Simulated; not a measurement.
# SSm, a composed functional: a self-consistent calculation at fixed positions

Program: an electronic-structure code (development build), plane waves with its own PAW datasets. The cell is a known structure type with other elements put in, then strained and with its atoms displaced. It was generated, and needn't be a real material.

## Input

Lengths are in Å, energies in eV and positions fractional. Keys for the starting density, mixing and convergence are left out.

```yaml
crystal:
  lattice:
    - [0.106426, 2.961976, 2.851892]
    - [3.239807, 0.050794, 2.907523]
    - [3.330952, 3.108753, -0.040351]
  atoms:
    - { symbol: S, position: [0.540726, 0.464149, 0.528767] }
    - { symbol: Sm, position: [0.011486, 0.974213, 0.99629] }
kpoints:
  mp_grid: { grid: [5, 5, 5], shift: [0.0, 0.5, 0.0] }
magnetization:
  spin_polarized: false
scf:
  occupations: { method: fermi_dirac }
  lower_state_search: standard
hamiltonian:
  pseudopotentials: { kind: paw }
  xc: { exchange: r2scan, correlation: pbe }
basis:
  ecutwfc: 500
```

## Result

- Free energy: -9162.7735 eV per cell, -4581.3868 eV per atom (its zero depends on the PAW datasets)
- Energy extrapolated to zero smearing: -9162.7324 eV per cell
- Valence electrons: 22
- k-points at the start of the run: 63
- Spin: not polarised

Electrons near each atom are the smooth valence density's integral over a sphere (radii in Å: S 1.32, Sm 1.40). The spheres may overlap, only waves up to 11 Å⁻¹ are summed, and the values aren't ionic charges.

| Atom | Electrons |
|---|---|
| S 1 | 5.38 |
| Sm 2 | 13.66 |

Long-wave Fourier components of the smooth valence density, as its integral over the cell times exp(-iG·r), in electrons:

| h k l | d, Å | Re | Im |
|---|---|---|---|
| 0 0 1 | 3.612 | 6.70 | 0.89 |
| 1 1 1 | 3.542 | 6.60 | 1.87 |
| 0 1 0 | 3.482 | 6.50 | 0.85 |
| 1 0 0 | 3.391 | 6.55 | 0.13 |
| 0 1 1 | 3.227 | 12.3 | 1.86 |
| 1 0 1 | 3.004 | 11.2 | -1.58 |
| 1 1 0 | 2.899 | 10.9 | 0.67 |
| 1 1 2 | 2.272 | 7.52 | 0.35 |
| 1 2 1 | 2.164 | 6.78 | 1.62 |
| 1 0 -1 | 2.150 | 6.88 | -0.64 |
| 1 -1 0 | 2.132 | 6.53 | -1.83 |
| 0 1 -1 | 2.121 | 6.56 | 1.17 |
| 2 1 1 | 2.053 | 6.16 | -0.16 |
| 0 1 2 | 1.950 | 4.28 | 1.12 |

This state isn't known to be the ground state.
